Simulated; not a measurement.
# FeF3, r2SCAN +U with spin-orbit coupling: a self-consistent calculation at fixed positions

Program: an electronic-structure code (development build), plane waves with its own PAW datasets. The cell is a known structure type with other elements put in, at an estimated volume, with no exact symmetry. It was generated, and needn't be a real material.

## Input

Lengths are in Å, energies in eV and positions fractional. Keys for the starting density, mixing and convergence are left out.

```yaml
crystal:
  lattice:
    - [3.90186428, 0.0, 0.0]
    - [0.0, 3.90186428, 0.0]
    - [0.0, 0.0, 3.90186428]
  atoms:
    - { symbol: Fe, position: [0.967068015, 0.000814531, 0.001735571] }
    - { symbol: F, position: [0.488730643, 0.996338207, 0.006842211] }
    - { symbol: F, position: [0.019223762, 0.506771148, 0.994110926] }
    - { symbol: F, position: [0.988421641, 0.010317555, 0.500587735] }
kpoints:
  mp_grid: { grid: [5, 5, 5], shift: [0.0, 0.0, 0.0] }
magnetization:
  noncollinear: true
  spin_orbit: true
scf:
  occupations: { method: fermi_dirac }
hamiltonian:
  pseudopotentials: { kind: paw_fr }
  xc: r2scan
  hubbard:
    projectors: all-electron-ortho-atomic
    sites: [{ species: Fe, l: d, u_eff: 2.34 }]
basis:
  ecutwfc: 500
```

## Result

- Free energy: -6910.9856 eV per cell, -1727.7464 eV per atom (its zero depends on the PAW datasets)
- Energy extrapolated to zero smearing: -6910.9321 eV per cell
- Valence electrons: 37
- k-points at the start of the run: 63
- Spin: spinor wavefunctions, with every site's spin moment under 0.01 μB

Electrons near each atom are the smooth valence density's integral over a sphere (radii in Å: Fe 1.40, F 0.96). The spheres may overlap, only waves up to 11 Å⁻¹ are summed, and the values aren't ionic charges.

| Atom | Electrons |
|---|---|
| Fe 1 | 15.90 |
| F 2 | 6.71 |
| F 3 | 6.70 |
| F 4 | 6.71 |

Eigenvalues of the Hubbard occupation matrices (spin and orbital together):

- Fe 1 3d: 0.19 0.19 0.19 0.19 0.66 0.66 0.99 0.99 0.99 0.99

Long-wave Fourier components of the smooth valence density, as its integral over the cell times exp(-iG·r), in electrons:

| h k l | d, Å | Re | Im |
|---|---|---|---|
| 0 0 1 | 3.902 | 18.5 | -0.15 |
| 0 1 0 | 3.902 | 18.5 | -0.05 |
| 1 0 0 | 3.902 | 18.2 | 1.85 |
| 0 1 1 | 2.759 | 5.40 | 0.12 |
| 0 1 -1 | 2.759 | 5.41 | 1.15 |
| 1 0 1 | 2.759 | 5.19 | 1.16 |
| 1 0 -1 | 2.759 | 5.13 | 0.52 |
| 1 1 0 | 2.759 | 5.26 | 2.56 |
| 1 -1 0 | 2.759 | 5.13 | 3.13 |
| 1 1 1 | 2.253 | -4.26 | 2.10 |
| 1 1 -1 | 2.253 | -4.21 | 2.21 |
| 1 -1 1 | 2.253 | -4.27 | 1.44 |
| 1 -1 -1 | 2.253 | -4.27 | 1.55 |
| 0 0 2 | 1.951 | 19.8 | -0.25 |

A later search on this cell and these settings reached a state 894 meV per atom lower, so the state above isn't the ground state.
